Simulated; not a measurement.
# Cu2Al2Se4, PBE: a self-consistent calculation at fixed positions

Program: an electronic-structure code (development build), plane waves with its own PAW datasets. The cell is a known structure type with other elements put in, then strained and with its atoms displaced. It was generated, and needn't be a real material.

## Input

Lengths are in Å, energies in eV and positions fractional. Keys for the starting density, mixing and convergence are left out.

```yaml
crystal:
  lattice:
    - [0.0125, 5.475934, 0.013623]
    - [5.503903, 0.0125, 0.009054]
    - [2.749337, 2.730878, -5.355769]
  atoms:
    - { symbol: Cu, position: [0.991395, 0.992465, 0.01121] }
    - { symbol: Cu, position: [0.755455, 0.263164, 0.499536] }
    - { symbol: Al, position: [0.509595, 0.498636, 0.997814] }
    - { symbol: Al, position: [0.248699, 0.744899, 0.504327] }
    - { symbol: Se, position: [0.369819, 0.382462, 0.759611] }
    - { symbol: Se, position: [0.596919, 0.127502, 0.253653] }
    - { symbol: Se, position: [0.883404, 0.856012, 0.752006] }
    - { symbol: Se, position: [0.147349, 0.627744, 0.246623] }
kpoints:
  mp_grid: { grid: [4, 4, 4], shift: [0.5, 0.5, 0.5] }
magnetization:
  spin_polarized: false
scf:
  occupations: { method: fermi_dirac }
  lower_state_search: "off"
hamiltonian:
  pseudopotentials: { kind: paw }
  xc: pbe
basis:
  ecutwfc: 420
```

## Result

- Free energy: -36205.9702 eV per cell, -4525.7463 eV per atom (its zero depends on the PAW datasets)
- Energy extrapolated to zero smearing: -36205.9702 eV per cell
- Valence electrons: 108
- k-points at the start of the run: 32
- Spin: not polarised

Electrons near each atom are the smooth valence density's integral over a sphere (radii in Å: Cu 1.40, Al 1.40, Se 1.40). The spheres may overlap, only waves up to 11 Å⁻¹ are summed, and the values aren't ionic charges.

| Atom | Electrons |
|---|---|
| Cu 1 | 18.67 |
| Cu 2 | 18.61 |
| Al 3 | 2.62 |
| Al 4 | 2.59 |
| Se 5 | 15.35 |
| Se 6 | 15.37 |
| Se 7 | 15.37 |
| Se 8 | 15.37 |

Long-wave Fourier components of the smooth valence density, as the integral over the cell of the density times exp(-iG·r), in electrons:

| h k l | d, Å | Re | Im |
|---|---|---|---|
| 0 0 1 | 5.367 | 0.95 | -1.23 |
| 0 1 0 | 4.904 | 12.4 | -13.1 |
| 0 1 1 | 4.891 | 14.4 | 13.3 |
| 1 0 0 | 4.888 | 13.9 | 12.5 |
| 1 0 1 | 4.868 | 12.7 | -12.8 |
| 1 1 1 | 3.891 | -0.10 | 2.56 |
| 1 -1 0 | 3.873 | 0.12 | -2.73 |
| 1 1 0 | 3.159 | 30.2 | 44.6 |
| 1 -1 -1 | 3.143 | 31.4 | -42.5 |
| 1 1 2 | 3.141 | 29.7 | -47.0 |
| 1 -1 1 | 3.139 | 31.9 | 44.3 |
| 0 1 -1 | 3.004 | 15.9 | 17.2 |
| 1 0 -1 | 3.002 | 15.3 | -16.1 |
| 0 1 2 | 2.995 | 15.6 | -16.9 |

This state isn't known to be the ground state.
